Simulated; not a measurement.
# Co2Sb2S2Rh, PBE: a self-consistent calculation at fixed positions

Program: an electronic-structure code (development build), plane waves with its own PAW datasets. The cell is a crystal's, with a point defect. It was generated, and needn't be a real material.

## Input

Lengths are in Å, energies in eV and positions fractional. Keys for the starting density, mixing and convergence are left out.

```yaml
crystal:
  lattice:
    - [5.033522, 0.018379, 0.012021]
    - [0.022072, 6.084562, 0.032628]
    - [0.0089, 0.020116, 3.790401]
  atoms:
    - { symbol: Co, position: [0.28373, 0.995643, 0.002366], spin: 3, spin_axis: [0.9054, -0.40013, -0.14192] }
    - { symbol: Co, position: [0.71812, 0.499594, 0.502907], spin: 3, spin_axis: [-0.0986, 0.93463, 0.34169] }
    - { symbol: Sb, position: [0.051632, 0.371552, 0.991552] }
    - { symbol: Sb, position: [0.961646, 0.876799, 0.502533] }
    - { symbol: S, position: [0.454003, 0.633429, 0.999202] }
    - { symbol: S, position: [0.541648, 0.133768, 0.496818] }
    - { symbol: Rh, position: [0.304206, 0.646567, 0.446681], spin: 1, spin_axis: [-0.66197, 0.74063, 0.11518] }
kpoints:
  mp_grid: { grid: [4, 3, 5], shift: [0.5, 0.5, 0.5] }
magnetization:
  noncollinear: true
  spin_orbit: false
scf:
  occupations: { method: fermi_dirac }
hamiltonian:
  pseudopotentials: { kind: paw }
  xc: pbe
basis:
  ecutwfc: 420
```

## Result

- Free energy: -31425.2898 eV per cell, -4489.3271 eV per atom (its zero depends on the PAW datasets)
- Energy extrapolated to zero smearing: -31425.2068 eV per cell
- Valence electrons: 93
- k-points at the start of the run: 60
- Spin: spinor wavefunctions, with every site's spin moment under 0.01 μB

Electrons near each atom are the smooth valence density's integral over a sphere (radii in Å: Co 1.39, Sb 1.40, S 1.32, Rh 1.40). The spheres may overlap, only waves up to 11 Å⁻¹ are summed, and the values aren't ionic charges.

| Atom | Electrons |
|---|---|
| Co 1 | 16.86 |
| Co 2 | 16.99 |
| Sb 3 | 13.18 |
| Sb 4 | 13.48 |
| S 5 | 6.59 |
| S 6 | 5.29 |
| Rh 7 | 17.60 |

Long-wave Fourier components of the smooth valence density, as its integral over the cell times exp(-iG·r), in electrons:

| h k l | d, Å | Re | Im |
|---|---|---|---|
| 0 1 0 | 6.084 | -8.77 | 12.0 |
| 1 0 0 | 5.033 | 3.64 | -14.5 |
| 1 1 0 | 3.892 | 10.1 | -18.3 |
| 1 -1 0 | 3.865 | -4.42 | -11.4 |
| 0 0 1 | 3.790 | -12.0 | -3.47 |
| 0 1 1 | 3.232 | 18.9 | -15.6 |
| 0 1 -1 | 3.202 | 12.4 | -18.7 |
| 0 2 0 | 3.042 | 21.7 | 2.91 |
| 1 0 1 | 3.035 | -0.63 | -19.8 |
| 1 0 -1 | 3.021 | 6.74 | -23.3 |
| 1 1 1 | 2.730 | -20.9 | -20.0 |
| 1 -1 -1 | 2.710 | -10.1 | 5.00 |
| 1 -1 1 | 2.702 | -5.28 | 8.69 |
| 1 1 -1 | 2.701 | -23.1 | -13.1 |

This state isn't known to be the ground state.
